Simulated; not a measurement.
# Ge6Cs2V2, PBEsol with spin-orbit coupling: a self-consistent calculation at fixed positions

Program: an electronic-structure code (development build), plane waves with its own PAW datasets. The cell is a known structure type with other elements put in, then strained and with its atoms displaced. It was generated, and needn't be a real material.

## Input

Lengths are in Å, energies in eV and positions fractional. Keys for the starting density, mixing and convergence are left out.

```yaml
crystal:
  lattice:
    - [3.38737, 6.049856, 0.006015]
    - [-3.198841, 5.941009, 0.017248]
    - [-0.009371, 0.011205, 5.720024]
  atoms:
    - { symbol: Ge, position: [0.187438, 0.108713, 0.252761] }
    - { symbol: Ge, position: [0.84781, 0.344019, 0.699304] }
    - { symbol: Ge, position: [0.702153, 0.144054, 0.244143] }
    - { symbol: Ge, position: [0.84019, 0.853835, 0.736035] }
    - { symbol: Ge, position: [0.166234, 0.678601, 0.267436] }
    - { symbol: Ge, position: [0.328812, 0.831095, 0.756021] }
    - { symbol: Cs, position: [0.677775, 0.642733, 0.257553] }
    - { symbol: Cs, position: [0.339662, 0.301584, 0.784696] }
    - { symbol: V, position: [0.029029, 0.00096, 0.992668] }
    - { symbol: V, position: [0.995825, 0.997124, 0.505409] }
kpoints:
  mp_grid: { grid: [3, 3, 3], shift: [0.5, 0.0, 0.5] }
magnetization:
  noncollinear: true
  spin_orbit: true
scf:
  occupations: { method: fermi_dirac }
hamiltonian:
  pseudopotentials: { kind: paw_fr }
  xc: pbesol
basis:
  ecutwfc: 420
```

## Result

- Free energy: -42468.5731 eV per cell, -4246.8573 eV per atom (its zero depends on the PAW datasets)
- Energy extrapolated to zero smearing: -42468.4837 eV per cell
- Valence electrons: 128
- k-points at the start of the run: 14
- Spin: spinor wavefunctions, with every site's spin moment under 0.01 μB

Electrons near each atom are the smooth valence density's integral over a sphere (radii in Å: Ge 1.40, Cs 1.40, V 1.40). The spheres may overlap, only waves up to 11 Å⁻¹ are summed, and the values aren't ionic charges.

| Atom | Electrons |
|---|---|
| Ge 1 | 13.15 |
| Ge 2 | 12.88 |
| Ge 3 | 12.99 |
| Ge 4 | 12.96 |
| Ge 5 | 12.97 |
| Ge 6 | 13.02 |
| Cs 7 | 6.77 |
| Cs 8 | 6.74 |
| V 9 | 12.90 |
| V 10 | 13.11 |

Long-wave Fourier components of the smooth valence density, as its integral over the cell times exp(-iG·r), in electrons:

| h k l | d, Å | Re | Im |
|---|---|---|---|
| 1 1 0 | 5.993 | 33.2 | -4.34 |
| 1 0 0 | 5.851 | 31.6 | -2.09 |
| 0 0 1 | 5.720 | -4.52 | 0.18 |
| 0 1 0 | 5.694 | 35.2 | 3.00 |
| 1 1 1 | 4.146 | 6.81 | -3.42 |
| 1 1 -1 | 4.130 | -10.5 | 3.72 |
| 1 0 -1 | 4.092 | 4.98 | -6.28 |
| 1 0 1 | 4.088 | -13.4 | -5.01 |
| 0 1 1 | 4.045 | -5.57 | -2.37 |
| 0 1 -1 | 4.026 | 9.51 | 2.00 |
| 2 1 0 | 3.466 | 5.27 | -2.00 |
| 1 2 0 | 3.368 | 7.17 | 3.19 |
| 1 -1 0 | 3.292 | 3.93 | -4.16 |
| 2 2 0 | 2.997 | -20.1 | -1.05 |

This state isn't known to be the ground state.
